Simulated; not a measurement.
# Pr3Pt3Mg3, a composed functional: a self-consistent calculation at fixed positions

Program: an electronic-structure code (development build), plane waves with its own PAW datasets. The cell is a known structure type with other elements put in, at an estimated volume. It was generated, and needn't be a real material.

## Input

Lengths are in Å, energies in eV and positions fractional. Keys for the starting density, mixing and convergence are left out.

```yaml
crystal:
  lattice:
    - [3.72876808, 6.45841193, 0.0]
    - [-3.72876808, 6.45841193, 0.0]
    - [0.0, 0.0, 4.10821142]
  atoms:
    - { symbol: Pr, position: [0.4124, 0.5876, 0.0] }
    - { symbol: Pr, position: [0.5876, 0.0, 0.0] }
    - { symbol: Pr, position: [0.0, 0.4124, 0.0] }
    - { symbol: Pt, position: [0.0, 0.0, 0.0] }
    - { symbol: Mg, position: [0.7571, 0.2429, 0.5] }
    - { symbol: Mg, position: [0.2429, 0.0, 0.5] }
    - { symbol: Mg, position: [0.0, 0.7571, 0.5] }
    - { symbol: Pt, position: [0.3333, 0.3334, 0.5] }
    - { symbol: Pt, position: [0.6667, 0.6666, 0.5] }
kpoints:
  mp_grid: { grid: [3, 3, 5], shift: [0.0, 0.0, 0.0] }
magnetization:
  spin_polarized: false
scf:
  occupations: { method: tetrahedron }
  lower_state_search: "off"
hamiltonian:
  pseudopotentials: { kind: paw }
  xc: { exchange: { slater: 0.28, rpw86: 0.72 }, correlation: pbe }
basis:
  ecutwfc: 420
```

## Result

- Free energy: -63917.8556 eV per cell, -7101.9840 eV per atom (its zero depends on the PAW datasets)
- Valence electrons: 123
- k-points at the start of the run: 12
- Spin: not polarised

Electrons near each atom are the smooth valence density's integral over a sphere (radii in Å: Pr 1.40, Pt 1.40, Mg 1.40). The spheres may overlap, only waves up to 11 Å⁻¹ are summed, and the values aren't ionic charges.

| Atom | Electrons |
|---|---|
| Pr 1 | 10.44 |
| Pr 2 | 10.44 |
| Pr 3 | 10.44 |
| Pt 4 | 17.03 |
| Mg 5 | 9.13 |
| Mg 6 | 9.12 |
| Mg 7 | 9.13 |
| Pt 8 | 16.99 |
| Pt 9 | 16.99 |

Long-wave Fourier components of the smooth valence density, as its integral over the cell times exp(-iG·r), in electrons:

| h k l | d, Å | Re | Im |
|---|---|---|---|
| 0 1 0 | 6.458 | 2.47 | 0.00 |
| 1 0 0 | 6.458 | 2.48 | 0.00 |
| 1 1 0 | 6.458 | 2.48 | 0.00 |
| 0 0 1 | 4.108 | -14.0 | 0.00 |
| 1 2 0 | 3.729 | 22.5 | -0.82 |
| 1 -1 0 | 3.729 | 22.5 | -0.82 |
| 2 1 0 | 3.729 | 22.5 | 0.83 |
| 0 1 1 | 3.466 | 11.6 | 0.00 |
| 0 1 -1 | 3.466 | 11.6 | 0.00 |
| 1 0 1 | 3.466 | 11.6 | 0.00 |
| 1 0 -1 | 3.466 | 11.6 | 0.00 |
| 1 1 1 | 3.466 | 11.6 | 0.00 |
| 1 1 -1 | 3.466 | 11.6 | 0.00 |
| 0 2 0 | 3.229 | 4.48 | 0.00 |

This state isn't known to be the ground state.
